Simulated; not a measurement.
# Au4Sc4Mg4, a composed functional: a self-consistent calculation at fixed positions

Program: an electronic-structure code (development build), plane waves with its own PAW datasets. The cell is a crystal's, with a point defect. It was generated, and needn't be a real material.

## Input

Lengths are in Å, energies in eV and positions fractional. Keys for the starting density, mixing and convergence are left out.

```yaml
crystal:
  lattice:
    - [7.335081, 0.122111, -0.096604]
    - [0.072135, 4.109512, 0.022051]
    - [-0.113115, 0.043708, 8.493681]
  atoms:
    - { symbol: Au, position: [0.267935, 0.242801, 0.379213] }
    - { symbol: Au, position: [0.223112, 0.763679, 0.868615] }
    - { symbol: Au, position: [0.764753, 0.240815, 0.136296] }
    - { symbol: Au, position: [0.733214, 0.727067, 0.62962] }
    - { symbol: Sc, position: [0.025005, 0.253576, 0.672814] }
    - { symbol: Sc, position: [0.467705, 0.748816, 0.165912] }
    - { symbol: Mg, position: [0.528928, 0.234323, 0.826366] }
    - { symbol: Sc, position: [0.956046, 0.750246, 0.317105] }
    - { symbol: Sc, position: [0.147208, 0.251553, 0.064049] }
    - { symbol: Mg, position: [0.370373, 0.757702, 0.557795] }
    - { symbol: Mg, position: [0.638798, 0.242496, 0.438351] }
    - { symbol: Mg, position: [0.862933, 0.753137, 0.939907] }
kpoints:
  mp_grid: { grid: [3, 5, 2], shift: [0.0, 0.0, 0.0] }
magnetization:
  spin_polarized: false
scf:
  occupations: { method: fermi_dirac }
  lower_state_search: "off"
hamiltonian:
  pseudopotentials: { kind: paw }
  xc: { exchange: { slater: 0.34, rpw86: 0.66 }, correlation: lyp }
basis:
  ecutwfc: 420
```

## Result

- Free energy: -68426.9815 eV per cell, -5702.2485 eV per atom (its zero depends on the PAW datasets)
- Energy extrapolated to zero smearing: -68426.8023 eV per cell
- Valence electrons: 160
- k-points at the start of the run: 16
- Spin: not polarised

Electrons near each atom are the smooth valence density's integral over a sphere (radii in Å: Au 1.40, Sc 1.40, Mg 1.40). The spheres may overlap, only waves up to 11 Å⁻¹ are summed, and the values aren't ionic charges.

| Atom | Electrons |
|---|---|
| Au 1 | 17.96 |
| Au 2 | 17.97 |
| Au 3 | 17.96 |
| Au 4 | 17.94 |
| Sc 5 | 9.40 |
| Sc 6 | 9.40 |
| Mg 7 | 8.83 |
| Sc 8 | 9.41 |
| Sc 9 | 9.65 |
| Mg 10 | 9.13 |
| Mg 11 | 9.14 |
| Mg 12 | 9.12 |

Long-wave Fourier components of the smooth valence density, as its integral over the cell times exp(-iG·r), in electrons:

| h k l | d, Å | Re | Im |
|---|---|---|---|
| 0 0 1 | 8.491 | -0.28 | -1.00 |
| 1 0 0 | 7.330 | 0.79 | 0.56 |
| 1 0 -1 | 5.623 | 9.29 | -1.73 |
| 1 0 1 | 5.476 | 11.6 | -0.09 |
| 0 0 2 | 4.245 | 1.64 | -0.76 |
| 0 1 0 | 4.108 | 2.09 | -0.14 |
| 1 0 -2 | 3.717 | -35.3 | -3.49 |
| 0 1 1 | 3.714 | -22.8 | 0.89 |
| 0 1 -1 | 3.682 | 26.7 | 2.81 |
| 2 0 0 | 3.665 | -30.8 | 0.62 |
| 1 1 0 | 3.637 | -1.34 | -0.86 |
| 1 0 2 | 3.632 | 30.6 | -2.34 |
| 1 -1 0 | 3.532 | -0.49 | -4.33 |
| 2 0 -1 | 3.398 | -7.10 | -3.25 |

This state isn't known to be the ground state.
